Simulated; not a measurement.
# Lu2I2O2, BLYP: a self-consistent calculation at fixed positions

Program: an electronic-structure code (development build), plane waves with its own PAW datasets. The cell matches entry 2216822 of the Crystallography Open Database, at 0.985 times its volume per atom.

## Input

Lengths are in Å, energies in eV and positions fractional. Keys for the starting density, mixing and convergence are left out.

```yaml
crystal:
  lattice:
    - [3.839046, 0.0, 0.0]
    - [0.0, 3.839046, 0.0]
    - [0.0, 0.0, 9.14267]
  atoms:
    - { symbol: Lu, position: [0.75, 0.75, 0.38386] }
    - { symbol: Lu, position: [0.25, 0.25, 0.61614] }
    - { symbol: I, position: [0.25, 0.25, 0.17918] }
    - { symbol: I, position: [0.75, 0.75, 0.82082] }
    - { symbol: O, position: [0.75, 0.25, 0.5] }
    - { symbol: O, position: [0.25, 0.75, 0.5] }
kpoints:
  mp_grid: { grid: [5, 5, 2], shift: [0.5, 0.5, 0.0] }
magnetization:
  spin_polarized: false
scf:
  occupations: { method: fermi_dirac }
  lower_state_search: "off"
hamiltonian:
  pseudopotentials: { kind: paw }
  xc: blyp
basis:
  ecutwfc: 420
```

## Result

- Free energy: -45722.8716 eV per cell, -7620.4786 eV per atom (its zero depends on the PAW datasets)
- Energy extrapolated to zero smearing: -45722.8716 eV per cell
- Valence electrons: 96
- k-points at the start of the run: 12
- Spin: not polarised

Electrons near each atom are the smooth valence density's integral over a sphere (radii in Å: Lu 1.40, I 1.40, O 0.95). The spheres may overlap, only waves up to 11 Å⁻¹ are summed, and the values aren't ionic charges.

| Atom | Electrons |
|---|---|
| Lu 1 | 23.04 |
| Lu 2 | 23.04 |
| I 3 | 15.19 |
| I 4 | 15.19 |
| O 5 | 5.82 |
| O 6 | 5.82 |

Long-wave Fourier components of the smooth valence density, as its integral over the cell times exp(-iG·r), in electrons:

| h k l | d, Å | Re | Im |
|---|---|---|---|
| 0 0 1 | 9.143 | -33.2 | 0.00 |
| 0 0 2 | 4.571 | -1.29 | 0.00 |
| 0 1 1 | 3.540 | 4.00 | 0.00 |
| 0 1 -1 | 3.540 | -4.00 | 0.00 |
| 1 0 1 | 3.540 | 4.00 | 0.00 |
| 1 0 -1 | 3.540 | -4.00 | 0.00 |
| 0 0 3 | 3.048 | -9.02 | 0.00 |
| 0 1 2 | 2.940 | -49.3 | 0.00 |
| 0 1 -2 | 2.940 | 49.3 | 0.00 |
| 1 0 2 | 2.940 | -49.3 | 0.00 |
| 1 0 -2 | 2.940 | 49.3 | 0.00 |
| 1 1 0 | 2.715 | -42.2 | 0.00 |
| 1 -1 0 | 2.715 | 42.2 | 0.00 |
| 1 1 1 | 2.602 | 7.56 | 0.00 |

This state isn't known to be the ground state.
